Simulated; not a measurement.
# F6CuSn, PBE: a self-consistent calculation at fixed positions

Program: an electronic-structure code (development build), plane waves with its own PAW datasets. The cell is a known structure type with other elements put in, at an estimated volume. It was generated, and needn't be a real material.

## Input

Lengths are in Å, energies in eV and positions fractional. Keys for the starting density, mixing and convergence are left out.

```yaml
crystal:
  lattice:
    - [5.033793, 0.0, 0.0]
    - [-2.446333, 4.453534, 0.0]
    - [0.066559, -2.655945, 4.756045]
  atoms:
    - { symbol: F, position: [0.2508, 0.8537, 0.7367] }
    - { symbol: F, position: [0.7492, 0.1463, 0.2633] }
    - { symbol: F, position: [0.5758, 0.4399, 0.7232] }
    - { symbol: F, position: [0.4242, 0.5601, 0.2768] }
    - { symbol: F, position: [0.8644, 0.1243, 0.7376] }
    - { symbol: F, position: [0.1356, 0.8757, 0.2624] }
    - { symbol: Cu, position: [0.0, 0.0, 0.0] }
    - { symbol: Sn, position: [0.5, 0.0, 0.5] }
kpoints:
  mp_grid: { grid: [4, 5, 4], shift: [0.5, 0.5, 0.5] }
magnetization:
  spin_polarized: false
scf:
  occupations: { method: fermi_dirac, width: 0.0782 }
  lower_state_search: "off"
hamiltonian:
  pseudopotentials: { kind: paw }
  xc: pbe
basis:
  ecutwfc: 420
```

## Result

- Free energy: -17498.4613 eV per cell, -2187.3077 eV per atom (its zero depends on the PAW datasets)
- Energy extrapolated to zero smearing: -17498.3940 eV per cell
- Valence electrons: 75
- k-points at the start of the run: 40
- Spin: not polarised

Electrons near each atom are the smooth valence density's integral over a sphere (radii in Å: F 0.96, Cu 1.40, Sn 1.40). The spheres may overlap, only waves up to 11 Å⁻¹ are summed, and the values aren't ionic charges.

| Atom | Electrons |
|---|---|
| F 1 | 6.75 |
| F 2 | 6.75 |
| F 3 | 6.77 |
| F 4 | 6.77 |
| F 5 | 6.76 |
| F 6 | 6.76 |
| Cu 7 | 18.22 |
| Sn 8 | 13.61 |

Long-wave Fourier components of the smooth valence density, as its integral over the cell times exp(-iG·r), in electrons:

| h k l | d, Å | Re | Im |
|---|---|---|---|
| 0 0 1 | 4.756 | 1.79 | 0.00 |
| 1 0 0 | 4.274 | 3.13 | 0.00 |
| 1 -1 0 | 4.177 | 3.65 | 0.00 |
| 0 1 -1 | 4.166 | 3.34 | 0.00 |
| 0 1 0 | 3.888 | 29.8 | 0.00 |
| 1 -1 1 | 3.695 | 28.4 | 0.00 |
| 1 0 -1 | 3.663 | 28.2 | 0.00 |
| 1 0 1 | 2.846 | 20.6 | 0.00 |
| 1 -1 -1 | 2.776 | 17.3 | 0.00 |
| 0 1 -2 | 2.697 | 17.7 | 0.00 |
| 1 1 -1 | 2.569 | 11.1 | 0.00 |
| 1 -2 1 | 2.537 | 3.82 | 0.00 |
| 2 -1 0 | 2.516 | 4.22 | 0.00 |
| 0 1 1 | 2.476 | 9.47 | 0.00 |

This state isn't known to be the ground state.
